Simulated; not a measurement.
# KScS2, PBE: a self-consistent calculation at fixed positions

Program: an electronic-structure code (development build), plane waves with its own PAW datasets. The cell is a known structure type with other elements put in, at an estimated volume. It was generated, and needn't be a real material.

## Input

Lengths are in Å, energies in eV and positions fractional. Keys for the starting density, mixing and convergence are left out.

```yaml
crystal:
  lattice:
    - [1.862539, 3.226011, 0.0]
    - [-1.862539, 3.226011, 0.0]
    - [0.0, -2.150671, 7.345305]
  atoms:
    - { symbol: K, position: [0.0, 0.0, 0.0] }
    - { symbol: Sc, position: [0.5, 0.5, 0.5] }
    - { symbol: S, position: [0.22811, 0.22811, 0.68433] }
    - { symbol: S, position: [0.77189, 0.77189, 0.31567] }
kpoints:
  mp_grid: { grid: [6, 6, 3], shift: [0.0, 0.0, 0.5] }
magnetization:
  spin_polarized: false
scf:
  occupations: { method: fermi_dirac }
  lower_state_search: "off"
hamiltonian:
  pseudopotentials: { kind: paw }
  xc: pbe
basis:
  ecutwfc: 420
```

## Result

- Free energy: -5484.6699 eV per cell, -1371.1675 eV per atom (its zero depends on the PAW datasets)
- Energy extrapolated to zero smearing: -5484.6698 eV per cell
- Valence electrons: 32
- k-points at the start of the run: 34
- Spin: not polarised

Electrons near each atom are the smooth valence density's integral over a sphere (radii in Å: K 1.40, Sc 1.40, S 1.32). The spheres may overlap, only waves up to 11 Å⁻¹ are summed, and the values aren't ionic charges.

| Atom | Electrons |
|---|---|
| K 1 | 7.87 |
| Sc 2 | 9.67 |
| S 3 | 5.45 |
| S 4 | 5.45 |

Long-wave Fourier components of the smooth valence density, as its integral over the cell times exp(-iG·r), in electrons:

| h k l | d, Å | Re | Im |
|---|---|---|---|
| 0 0 1 | 7.345 | -6.15 | 0.00 |
| 0 0 2 | 3.673 | 8.22 | 0.00 |
| 0 1 0 | 3.192 | -0.42 | 0.00 |
| 1 1 -1 | 3.192 | -0.42 | 0.00 |
| 1 0 0 | 3.192 | -0.42 | 0.00 |
| 0 1 -1 | 3.096 | 6.17 | 0.00 |
| 1 1 0 | 3.096 | 6.17 | 0.00 |
| 1 0 -1 | 3.096 | 6.17 | 0.00 |
| 0 1 1 | 2.784 | 14.6 | 0.00 |
| 1 1 -2 | 2.784 | 14.6 | 0.00 |
| 1 0 1 | 2.784 | 14.6 | 0.00 |
| 0 1 -2 | 2.603 | 1.39 | 0.00 |
| 1 1 1 | 2.603 | 1.39 | 0.00 |
| 1 0 -2 | 2.603 | 1.39 | 0.00 |

This state isn't known to be the ground state.
